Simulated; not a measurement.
# InRb2Br6Na, PBE: a self-consistent calculation at fixed positions

Program: an electronic-structure code (development build), plane waves with its own PAW datasets. The cell is a known structure type with other elements put in, at an estimated volume. It was generated, and needn't be a real material.

## Input

Lengths are in Å, energies in eV and positions fractional. Keys for the starting density, mixing and convergence are left out.

```yaml
crystal:
  lattice:
    - [0.0, 5.506131, 5.506131]
    - [5.506131, 0.0, 5.506131]
    - [5.506131, 5.506131, 0.0]
  atoms:
    - { symbol: In, position: [0.5, 0.5, 0.5] }
    - { symbol: Rb, position: [0.25, 0.25, 0.25] }
    - { symbol: Rb, position: [0.75, 0.75, 0.75] }
    - { symbol: Br, position: [0.73859, 0.26141, 0.26141] }
    - { symbol: Br, position: [0.26141, 0.73859, 0.26141] }
    - { symbol: Br, position: [0.26141, 0.73859, 0.73859] }
    - { symbol: Br, position: [0.73859, 0.26141, 0.73859] }
    - { symbol: Br, position: [0.26141, 0.26141, 0.73859] }
    - { symbol: Br, position: [0.73859, 0.73859, 0.26141] }
    - { symbol: Na, position: [0.0, 0.0, 0.0] }
kpoints:
  mp_grid: { grid: [3, 3, 3], shift: [0.0, 0.0, 0.0] }
magnetization:
  spin_polarized: false
scf:
  occupations: { method: fermi_dirac, width: 0.0167 }
  lower_state_search: "off"
hamiltonian:
  pseudopotentials: { kind: paw }
  xc: pbe
basis:
  ecutwfc: 420
```

## Result

- Free energy: -30331.5272 eV per cell, -3033.1527 eV per atom (its zero depends on the PAW datasets)
- Energy extrapolated to zero smearing: -30331.5272 eV per cell
- Valence electrons: 82
- k-points at the start of the run: 4
- Spin: not polarised

Electrons near each atom are the smooth valence density's integral over a sphere (radii in Å: In 1.40, Rb 1.40, Br 1.40, Na 1.40). The spheres may overlap, only waves up to 11 Å⁻¹ are summed, and the values aren't ionic charges.

| Atom | Electrons |
|---|---|
| In 1 | 11.43 |
| Rb 2 | 7.42 |
| Rb 3 | 7.42 |
| Br 4 | 6.12 |
| Br 5 | 6.12 |
| Br 6 | 6.12 |
| Br 7 | 6.12 |
| Br 8 | 6.12 |
| Br 9 | 6.12 |
| Na 10 | 8.26 |

Long-wave Fourier components of the smooth valence density, as its integral over the cell times exp(-iG·r), in electrons:

| h k l | d, Å | Re | Im |
|---|---|---|---|
| 0 1 0 | 6.358 | -5.49 | 0.00 |
| 1 0 0 | 6.358 | -5.49 | 0.00 |
| 1 1 1 | 6.358 | -5.49 | 0.00 |
| 0 0 1 | 6.358 | -5.49 | 0.00 |
| 0 1 1 | 5.506 | 15.9 | 0.00 |
| 1 0 1 | 5.506 | 15.9 | 0.00 |
| 1 1 0 | 5.506 | 15.9 | 0.00 |
| 1 1 2 | 3.893 | 18.8 | 0.00 |
| 1 -1 0 | 3.893 | 18.8 | 0.00 |
| 0 1 -1 | 3.893 | 18.8 | 0.00 |
| 1 0 -1 | 3.893 | 18.8 | 0.00 |
| 1 2 1 | 3.893 | 18.8 | 0.00 |
| 2 1 1 | 3.893 | 18.8 | 0.00 |
| 0 1 2 | 3.320 | -0.73 | 0.00 |

This state isn't known to be the ground state.
